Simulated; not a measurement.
# Ni4F3Ga2, a composed functional: a self-consistent calculation at fixed positions

Program: an electronic-structure code (development build), plane waves with its own PAW datasets. The cell is a known structure type with other elements put in, at an estimated volume. It was generated, and needn't be a real material.

## Input

Lengths are in Å, energies in eV and positions fractional. Keys for the starting density, mixing and convergence are left out.

```yaml
crystal:
  lattice:
    - [-8.85325468, 0.0, 0.0]
    - [0.0, 0.0, 3.64109795]
    - [-0.58317857, 3.55348761, 1.82054897]
  atoms:
    - { symbol: Ni, position: [0.9144, 0.3599, 0.2802] }
    - { symbol: Ni, position: [0.0856, 0.6401, 0.7198] }
    - { symbol: F, position: [0.6239, 0.379, 0.242] }
    - { symbol: F, position: [0.3761, 0.621, 0.758] }
    - { symbol: Ga, position: [0.3213, 0.214, 0.572] }
    - { symbol: Ga, position: [0.6787, 0.786, 0.428] }
    - { symbol: F, position: [0.0, 0.0, 0.0] }
    - { symbol: Ni, position: [0.7395, 0.0843, 0.8314] }
    - { symbol: Ni, position: [0.2605, 0.9157, 0.1686] }
kpoints:
  mp_grid: { grid: [2, 6, 5], shift: [0.5, 0.5, 0.5] }
magnetization:
  spin_polarized: false
scf:
  occupations: { method: fermi_dirac, width: 0.0165 }
  lower_state_search: "off"
hamiltonian:
  pseudopotentials: { kind: paw }
  xc: { exchange: { b88: 0.5, slater: 0.5 }, correlation: lda }
basis:
  ecutwfc: 420
```

## Result

- Free energy: -33248.8269 eV per cell, -3694.3141 eV per atom (its zero depends on the PAW datasets)
- Energy extrapolated to zero smearing: -33248.8187 eV per cell
- Valence electrons: 119
- k-points at the start of the run: 30
- Spin: not polarised

Electrons near each atom are the smooth valence density's integral over a sphere (radii in Å: Ni 1.38, F 0.96, Ga 1.40). The spheres may overlap, only waves up to 11 Å⁻¹ are summed, and the values aren't ionic charges.

| Atom | Electrons |
|---|---|
| Ni 1 | 17.45 |
| Ni 2 | 17.45 |
| F 3 | 6.71 |
| F 4 | 6.71 |
| Ga 5 | 12.44 |
| Ga 6 | 12.44 |
| F 7 | 6.67 |
| Ni 8 | 17.73 |
| Ni 9 | 17.73 |

Long-wave Fourier components of the smooth valence density, as its integral over the cell times exp(-iG·r), in electrons:

| h k l | d, Å | Re | Im |
|---|---|---|---|
| 1 0 0 | 8.736 | 14.0 | 0.00 |
| 2 0 0 | 4.368 | -23.2 | 0.00 |
| 0 0 1 | 3.554 | -2.46 | 0.00 |
| 1 0 1 | 3.495 | 12.2 | 0.00 |
| 0 1 0 | 3.241 | 8.07 | 0.00 |
| 0 1 1 | 3.241 | 8.07 | 0.00 |
| 1 0 -1 | 3.120 | 2.03 | 0.00 |
| 1 1 1 | 3.114 | -21.4 | 0.00 |
| 1 -1 0 | 3.114 | -21.4 | 0.00 |
| 2 0 1 | 3.005 | 9.73 | 0.00 |
| 1 1 0 | 2.968 | 6.64 | 0.00 |
| 1 -1 -1 | 2.968 | 6.64 | 0.00 |
| 3 0 0 | 2.912 | 34.1 | 0.00 |
| 2 1 1 | 2.700 | -49.1 | 0.00 |

This state isn't known to be the ground state.
